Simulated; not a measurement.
# VK11F12, r2SCAN +U: a self-consistent calculation at fixed positions

Program: an electronic-structure code (development build), plane waves with its own PAW datasets. The cell is a crystal's, with a point defect. It was generated, and needn't be a real material.

## Input

Lengths are in Å, energies in eV and positions fractional. Keys for the starting density, mixing and convergence are left out.

```yaml
crystal:
  lattice:
    - [0.0, 5.38127215, 5.38127215]
    - [5.38127215, 0.0, 5.38127215]
    - [8.07190823, 8.07190823, 0.0]
  atoms:
    - { symbol: V, position: [0.0, 0.0, 0.0], spin: 3.0 }
    - { symbol: K, position: [0.0, 0.0, 0.333333333] }
    - { symbol: K, position: [0.0, 0.0, 0.666666667] }
    - { symbol: K, position: [0.0, 0.5, 0.0] }
    - { symbol: K, position: [0.0, 0.5, 0.333333333] }
    - { symbol: K, position: [0.0, 0.5, 0.666666667] }
    - { symbol: K, position: [0.5, 0.0, 0.0] }
    - { symbol: K, position: [0.5, 0.0, 0.333333333] }
    - { symbol: K, position: [0.5, 0.0, 0.666666667] }
    - { symbol: K, position: [0.5, 0.5, 0.0] }
    - { symbol: K, position: [0.5, 0.5, 0.333333333] }
    - { symbol: K, position: [0.5, 0.5, 0.666666667] }
    - { symbol: F, position: [0.25, 0.25, 0.166666667] }
    - { symbol: F, position: [0.25, 0.25, 0.5] }
    - { symbol: F, position: [0.25, 0.25, 0.833333333] }
    - { symbol: F, position: [0.25, 0.75, 0.166666667] }
    - { symbol: F, position: [0.25, 0.75, 0.5] }
    - { symbol: F, position: [0.25, 0.75, 0.833333333] }
    - { symbol: F, position: [0.75, 0.25, 0.166666667] }
    - { symbol: F, position: [0.75, 0.25, 0.5] }
    - { symbol: F, position: [0.75, 0.25, 0.833333333] }
    - { symbol: F, position: [0.75, 0.75, 0.166666667] }
    - { symbol: F, position: [0.75, 0.75, 0.5] }
    - { symbol: F, position: [0.75, 0.75, 0.833333333] }
kpoints:
  mp_grid: { grid: [3, 3, 2], shift: [0.5, 0.5, 0.5] }
magnetization:
  spin_polarized: true
scf:
  occupations: { method: fermi_dirac }
hamiltonian:
  pseudopotentials: { kind: paw }
  xc: r2scan
  hubbard:
    projectors: all-electron-ortho-atomic
    sites: [{ species: V, l: d, u_eff: 4.47 }]
basis:
  ecutwfc: 500
total_charge: 1
```

## Result

- Free energy: -29636.8812 eV per cell, -1234.8701 eV per atom (its zero depends on the PAW datasets)
- Energy extrapolated to zero smearing: -29636.8812 eV per cell
- Valence electrons: 195
- k-points at the start of the run: 6
- Spin: collinear
- Total spin moment of the cell: about 3.0 μB

Electrons near each atom are the smooth valence density's integral over a sphere (radii in Å: V 1.40, K 1.40, F 0.96). The spheres may overlap, only waves up to 11 Å⁻¹ are summed, and the values aren't ionic charges. The spin moments are the program's own, from other spheres that don't overlap.

| Atom | Electrons | Spin moment, μB |
|---|---|---|
| V 1 | 11.12 | 2.71 |
| K 2 | 7.85 | 0.00 |
| K 3 | 7.85 | 0.00 |
| K 4 | 7.85 | 0.00 |
| K 5 | 7.85 | 0.00 |
| K 6 | 7.85 | 0.00 |
| K 7 | 7.85 | 0.00 |
| K 8 | 7.85 | 0.00 |
| K 9 | 7.85 | 0.00 |
| K 10 | 7.85 | 0.00 |
| K 11 | 7.84 | 0.00 |
| K 12 | 7.84 | 0.00 |
| F 13 | 6.71 | 0.00 |
| F 14 | 6.71 | 0.00 |
| F 15 | 6.69 | -0.01 |
| F 16 | 6.69 | -0.01 |
| F 17 | 6.71 | 0.00 |
| F 18 | 6.69 | -0.01 |
| F 19 | 6.69 | -0.01 |
| F 20 | 6.71 | 0.00 |
| F 21 | 6.69 | -0.01 |
| F 22 | 6.69 | -0.01 |
| F 23 | 6.71 | 0.00 |
| F 24 | 6.71 | 0.00 |

Eigenvalues of the Hubbard occupation matrices (spin up; spin down):

- V 1 3d: 0.05 0.05 1.00 1.00 1.00; 0.01 0.01 0.01 0.04 0.04

Long-wave Fourier components of the smooth valence density, as its integral over the cell times exp(-iG·r), in electrons:

| h k l | d, Å | Re | Im |
|---|---|---|---|
| 0 0 1 | 9.321 | 3.50 | 0.00 |
| 1 1 1 | 6.591 | 3.48 | 0.00 |
| 0 1 1 | 6.214 | 3.39 | 0.00 |
| 1 0 1 | 6.214 | 3.39 | 0.00 |
| 0 1 0 | 6.214 | 3.52 | 0.00 |
| 1 0 0 | 6.214 | 3.52 | 0.00 |
| 1 1 2 | 5.381 | 3.49 | 0.00 |
| 1 1 0 | 5.381 | 3.26 | 0.00 |
| 0 0 2 | 4.660 | 3.52 | 0.00 |
| 0 1 2 | 4.521 | 3.18 | 0.00 |
| 1 0 2 | 4.521 | 3.18 | 0.00 |
| 0 1 -1 | 4.521 | 3.42 | 0.00 |
| 1 0 -1 | 4.521 | 3.42 | 0.00 |
| 1 1 3 | 3.805 | 3.32 | 0.00 |

This state isn't known to be the ground state.
